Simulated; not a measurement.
# Na4Sc2Cl10, a composed functional: a self-consistent calculation at fixed positions

Program: an electronic-structure code (development build), plane waves with its own PAW datasets. The cell is a known structure type with other elements put in, then strained and with its atoms displaced. It was generated, and needn't be a real material.

## Input

Lengths are in Å, energies in eV and positions fractional. Keys for the starting density, mixing and convergence are left out.

```yaml
crystal:
  lattice:
    - [7.439236, 0.223981, -0.016513]
    - [0.230455, 6.731195, -0.012828]
    - [-0.10527, -0.049193, 8.222606]
  atoms:
    - { symbol: Na, position: [0.477428, 0.005581, 0.186461] }
    - { symbol: Na, position: [0.015281, 0.466538, 0.481853] }
    - { symbol: Na, position: [0.552537, 0.038164, 0.720557] }
    - { symbol: Na, position: [0.891112, 0.484366, 0.927426] }
    - { symbol: Sc, position: [0.350429, 0.571332, 0.90904] }
    - { symbol: Sc, position: [0.092585, 0.045989, 0.821726] }
    - { symbol: Cl, position: [0.540602, 0.505547, 0.445195] }
    - { symbol: Cl, position: [0.992111, 0.006296, 0.19136] }
    - { symbol: Cl, position: [0.154064, 0.73187, 0.720697] }
    - { symbol: Cl, position: [0.880067, 0.253175, 0.695168] }
    - { symbol: Cl, position: [0.704812, 0.779595, 0.442803] }
    - { symbol: Cl, position: [0.310018, 0.184029, 0.43796] }
    - { symbol: Cl, position: [0.139302, 0.697412, 0.152138] }
    - { symbol: Cl, position: [0.863603, 0.278748, 0.201667] }
    - { symbol: Cl, position: [0.380959, 0.229837, 0.928688] }
    - { symbol: Cl, position: [0.624085, 0.744514, 0.91321] }
kpoints:
  mp_grid: { grid: [3, 3, 3], shift: [0.0, 0.5, 0.5] }
magnetization:
  spin_polarized: false
scf:
  occupations: { method: fermi_dirac }
  lower_state_search: "off"
hamiltonian:
  pseudopotentials: { kind: paw }
  xc: { exchange: r2scan, correlation: pbe }
basis:
  ecutwfc: 500
```

## Result

- Free energy: -21090.9050 eV per cell, -1318.1816 eV per atom (its zero depends on the PAW datasets)
- Energy extrapolated to zero smearing: -21090.7037 eV per cell
- Valence electrons: 128
- k-points at the start of the run: 14
- Spin: not polarised

Electrons near each atom are the smooth valence density's integral over a sphere (radii in Å: Na 1.40, Sc 1.40, Cl 1.28). The spheres may overlap, only waves up to 11 Å⁻¹ are summed, and the values aren't ionic charges.

| Atom | Electrons |
|---|---|
| Na 1 | 8.18 |
| Na 2 | 8.21 |
| Na 3 | 8.30 |
| Na 4 | 8.36 |
| Sc 5 | 9.73 |
| Sc 6 | 9.68 |
| Cl 7 | 6.22 |
| Cl 8 | 6.40 |
| Cl 9 | 6.42 |
| Cl 10 | 6.37 |
| Cl 11 | 6.25 |
| Cl 12 | 6.23 |
| Cl 13 | 6.27 |
| Cl 14 | 6.39 |
| Cl 15 | 6.39 |
| Cl 16 | 6.33 |

Long-wave Fourier components of the smooth valence density, as its integral over the cell times exp(-iG·r), in electrons:

| h k l | d, Å | Re | Im |
|---|---|---|---|
| 0 0 1 | 8.222 | 10.9 | 11.5 |
| 1 0 0 | 7.426 | 4.12 | -5.93 |
| 0 1 0 | 6.721 | 0.68 | -3.16 |
| 1 0 -1 | 5.552 | -4.34 | -7.29 |
| 1 0 1 | 5.471 | 3.95 | -6.98 |
| 0 1 -1 | 5.223 | 2.57 | 6.32 |
| 0 1 1 | 5.185 | 2.82 | 3.23 |
| 1 1 0 | 5.150 | -8.61 | -8.48 |
| 1 -1 0 | 4.831 | -11.1 | 2.61 |
| 1 1 -1 | 4.396 | 8.93 | -4.10 |
| 1 1 1 | 4.334 | 10.9 | 2.68 |
| 1 -1 -1 | 4.173 | 0.37 | 0.38 |
| 1 -1 1 | 4.158 | -4.94 | -1.06 |
| 0 0 2 | 4.111 | -2.93 | 15.5 |

This state isn't known to be the ground state.
